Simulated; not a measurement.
# F3Mo, a composed functional: a self-consistent calculation at fixed positions

Program: an electronic-structure code (development build), plane waves with its own PAW datasets. The cell is strained, with displaced atoms. It was generated, and needn't be a real material.

## Input

Lengths are in Å, energies in eV and positions fractional. Keys for the starting density, mixing and convergence are left out.

```yaml
crystal:
  lattice:
    - [3.955118, -0.005192, 0.000955]
    - [-0.005192, 3.990969, 0.024915]
    - [0.000955, 0.024915, 4.009699]
  atoms:
    - { symbol: F, position: [0.470285, 0.993393, 0.011061] }
    - { symbol: F, position: [0.042053, 0.480228, 0.978665] }
    - { symbol: F, position: [0.982224, 0.976244, 0.508393] }
    - { symbol: Mo, position: [0.020732, 0.010237, 0.024237] }
kpoints:
  mp_grid: { grid: [5, 5, 5], shift: [0.0, 0.5, 0.0] }
magnetization:
  spin_polarized: false
scf:
  occupations: { method: fermi_dirac }
  lower_state_search: "off"
hamiltonian:
  pseudopotentials: { kind: paw }
  xc: { exchange: r2scan, correlation: pbesol }
basis:
  ecutwfc: 500
```

## Result

- Free energy: -7408.1540 eV per cell, -1852.0385 eV per atom (its zero depends on the PAW datasets)
- Energy extrapolated to zero smearing: -7408.0798 eV per cell
- Valence electrons: 35
- k-points at the start of the run: 63
- Spin: not polarised

Electrons near each atom are the smooth valence density's integral over a sphere (radii in Å: F 0.96, Mo 1.40). The spheres may overlap, only waves up to 11 Å⁻¹ are summed, and the values aren't ionic charges.

| Atom | Electrons |
|---|---|
| F 1 | 6.88 |
| F 2 | 6.84 |
| F 3 | 6.81 |
| Mo 4 | 13.37 |

Long-wave Fourier components of the smooth valence density, as the integral over the cell of the density times exp(-iG·r), in electrons:

| h k l | d, Å | Re | Im |
|---|---|---|---|
| 0 0 1 | 4.010 | 15.5 | -0.72 |
| 0 1 0 | 3.991 | 15.6 | -0.20 |
| 1 0 0 | 3.955 | 15.4 | -3.28 |
| 0 1 1 | 2.846 | 1.92 | -3.61 |
| 1 0 1 | 2.816 | 1.59 | -3.65 |
| 1 0 -1 | 2.815 | 1.73 | -4.11 |
| 1 -1 0 | 2.813 | 2.32 | 0.58 |
| 0 1 -1 | 2.811 | 1.91 | 0.20 |
| 1 1 0 | 2.805 | 1.75 | -0.50 |
| 1 -1 -1 | 2.312 | -7.44 | 1.73 |
| 1 1 1 | 2.309 | -8.34 | -3.60 |
| 1 -1 1 | 2.294 | -8.06 | -0.01 |
| 1 1 -1 | 2.289 | -7.50 | -1.77 |
| 0 0 2 | 2.005 | 16.1 | -1.25 |

This state isn't known to be the ground state.
